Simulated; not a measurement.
# Co2Re2O8, r2SCAN: a self-consistent calculation at fixed positions

Program: an electronic-structure code (development build), plane waves with its own PAW datasets. The cell is a known structure type with other elements put in, at an estimated volume. It was generated, and needn't be a real material.

## Input

Lengths are in Å, energies in eV and positions fractional. Keys for the starting density, mixing and convergence are left out.

```yaml
crystal:
  lattice:
    - [2.764643, 4.157975, 0.0]
    - [2.764643, -4.157975, 0.0]
    - [0.0, 0.0, -6.239965]
  atoms:
    - { symbol: Co, position: [0.0, 0.0, 0.0] }
    - { symbol: Co, position: [0.0, 0.0, 0.5] }
    - { symbol: Re, position: [0.357, 0.643, 0.75] }
    - { symbol: Re, position: [0.643, 0.357, 0.25] }
    - { symbol: O, position: [0.24, 0.76, 0.967] }
    - { symbol: O, position: [0.76, 0.24, 0.467] }
    - { symbol: O, position: [0.76, 0.24, 0.033] }
    - { symbol: O, position: [0.24, 0.76, 0.533] }
    - { symbol: O, position: [0.722, 0.778, 0.75] }
    - { symbol: O, position: [0.278, 0.222, 0.25] }
    - { symbol: O, position: [0.778, 0.722, 0.25] }
    - { symbol: O, position: [0.222, 0.278, 0.75] }
kpoints:
  mp_grid: { grid: [4, 4, 3], shift: [0.5, 0.5, 0.0] }
magnetization:
  spin_polarized: false
scf:
  occupations: { method: fermi_dirac }
  lower_state_search: "off"
hamiltonian:
  pseudopotentials: { kind: paw }
  xc: r2scan
basis:
  ecutwfc: 500
```

## Result

- Free energy: -36565.6963 eV per cell, -3047.1414 eV per atom (its zero depends on the PAW datasets)
- Energy extrapolated to zero smearing: -36565.5408 eV per cell
- Valence electrons: 112
- k-points at the start of the run: 12
- Spin: not polarised

Electrons near each atom are the smooth valence density's integral over a sphere (radii in Å: Co 1.39, Re 1.40, O 0.95). The spheres may overlap, only waves up to 11 Å⁻¹ are summed, and the values aren't ionic charges.

| Atom | Electrons |
|---|---|
| Co 1 | 16.75 |
| Co 2 | 16.75 |
| Re 3 | 16.57 |
| Re 4 | 16.57 |
| O 5 | 5.91 |
| O 6 | 5.91 |
| O 7 | 5.91 |
| O 8 | 5.91 |
| O 9 | 5.94 |
| O 10 | 5.94 |
| O 11 | 5.94 |
| O 12 | 5.94 |

Long-wave Fourier components of the smooth valence density, as its integral over the cell times exp(-iG·r), in electrons:

| h k l | d, Å | Re | Im |
|---|---|---|---|
| 0 1 0 | 4.604 | 17.0 | 0.00 |
| 1 0 0 | 4.604 | 17.0 | 0.00 |
| 1 -1 0 | 4.158 | 22.6 | 0.00 |
| 0 1 1 | 3.705 | -19.1 | 0.00 |
| 0 1 -1 | 3.705 | 19.1 | 0.00 |
| 1 0 1 | 3.705 | 19.1 | 0.00 |
| 1 0 -1 | 3.705 | -19.1 | 0.00 |
| 1 -1 1 | 3.460 | -23.9 | 0.00 |
| 1 -1 -1 | 3.460 | 23.9 | 0.00 |
| 0 0 2 | 3.120 | 7.39 | 0.00 |
| 1 1 0 | 2.765 | 38.8 | 0.00 |
| 0 1 2 | 2.583 | 32.7 | 0.00 |
| 0 1 -2 | 2.583 | 32.7 | 0.00 |
| 1 0 2 | 2.583 | 32.7 | 0.00 |

This state isn't known to be the ground state.
